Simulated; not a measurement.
# H10Hf6, r2SCAN: a self-consistent calculation at fixed positions

Program: an electronic-structure code (development build), plane waves with its own PAW datasets. The cell is a known structure type with other elements put in, at an estimated volume, with no exact symmetry. It was generated, and needn't be a real material.

## Input

Lengths are in Å, energies in eV and positions fractional. Keys for the starting density, mixing and convergence are left out.

```yaml
crystal:
  lattice:
    - [5.08208355, -0.03446625, -0.05122626]
    - [-0.06627581, 9.94760716, 0.12909932]
    - [-0.03901639, 0.05113427, 3.90078606]
  atoms:
    - { symbol: H, position: [0.30451, 0.379998, 0.507976] }
    - { symbol: H, position: [0.698059, 0.614243, 0.500631] }
    - { symbol: H, position: [0.800226, 0.114243, 0.500909] }
    - { symbol: H, position: [0.190741, 0.883259, 0.508059] }
    - { symbol: Hf, position: [0.003126, 0.998692, 0.006093] }
    - { symbol: Hf, position: [0.506855, 0.497422, 0.002309] }
    - { symbol: Hf, position: [0.355834, 0.132152, 0.508094] }
    - { symbol: Hf, position: [0.643873, 0.873419, 0.492652] }
    - { symbol: Hf, position: [0.851536, 0.369288, 0.508384] }
    - { symbol: Hf, position: [0.148705, 0.62951, 0.506651] }
    - { symbol: H, position: [0.00158, 0.499978, 0.993715] }
    - { symbol: H, position: [0.49968, 0.999011, 0.99875] }
    - { symbol: H, position: [0.117516, 0.230807, 0.001194] }
    - { symbol: H, position: [0.882106, 0.773218, 0.010139] }
    - { symbol: H, position: [0.621273, 0.270233, 0.996515] }
    - { symbol: H, position: [0.383011, 0.728519, 0.007287] }
kpoints:
  mp_grid: { grid: [4, 2, 5], shift: [0.0, 0.0, 0.5] }
magnetization:
  spin_polarized: false
scf:
  occupations: { method: fermi_dirac, width: 0.0558 }
  lower_state_search: "off"
hamiltonian:
  pseudopotentials: { kind: paw }
  xc: r2scan
basis:
  ecutwfc: 500
```

## Result

- Free energy: -94553.3391 eV per cell, -5909.5837 eV per atom (its zero depends on the PAW datasets)
- Energy extrapolated to zero smearing: -94553.2990 eV per cell
- Valence electrons: 166
- k-points at the start of the run: 22
- Spin: not polarised

Electrons near each atom are the smooth valence density's integral over a sphere (radii in Å: H 0.66, Hf 1.40). The spheres may overlap, only waves up to 11 Å⁻¹ are summed, and the values aren't ionic charges.

| Atom | Electrons |
|---|---|
| H 1 | 0.59 |
| H 2 | 0.59 |
| H 3 | 0.59 |
| H 4 | 0.59 |
| Hf 5 | 23.98 |
| Hf 6 | 23.96 |
| Hf 7 | 23.86 |
| Hf 8 | 23.86 |
| Hf 9 | 23.88 |
| Hf 10 | 23.84 |
| H 11 | 0.59 |
| H 12 | 0.59 |
| H 13 | 0.58 |
| H 14 | 0.58 |
| H 15 | 0.58 |
| H 16 | 0.58 |

Long-wave Fourier components of the smooth valence density, as its integral over the cell times exp(-iG·r), in electrons:

| h k l | d, Å | Re | Im |
|---|---|---|---|
| 0 1 0 | 9.944 | 0.19 | -0.94 |
| 1 0 0 | 5.081 | -0.97 | 0.51 |
| 0 2 0 | 4.972 | 37.8 | 1.21 |
| 1 -1 0 | 4.549 | 6.05 | -1.57 |
| 1 1 0 | 4.501 | 7.37 | -0.05 |
| 0 0 1 | 3.899 | -38.6 | 0.98 |
| 0 1 1 | 3.663 | 1.50 | -1.30 |
| 0 1 -1 | 3.599 | -1.75 | 2.15 |
| 1 -2 0 | 3.577 | 59.0 | 1.63 |
| 1 2 0 | 3.531 | -58.9 | 1.03 |
| 0 3 0 | 3.315 | 0.40 | 1.42 |
| 1 0 -1 | 3.123 | -0.46 | -0.07 |
| 0 2 1 | 3.108 | 39.4 | -0.15 |
| 1 0 1 | 3.064 | 2.08 | 0.96 |

This state isn't known to be the ground state.
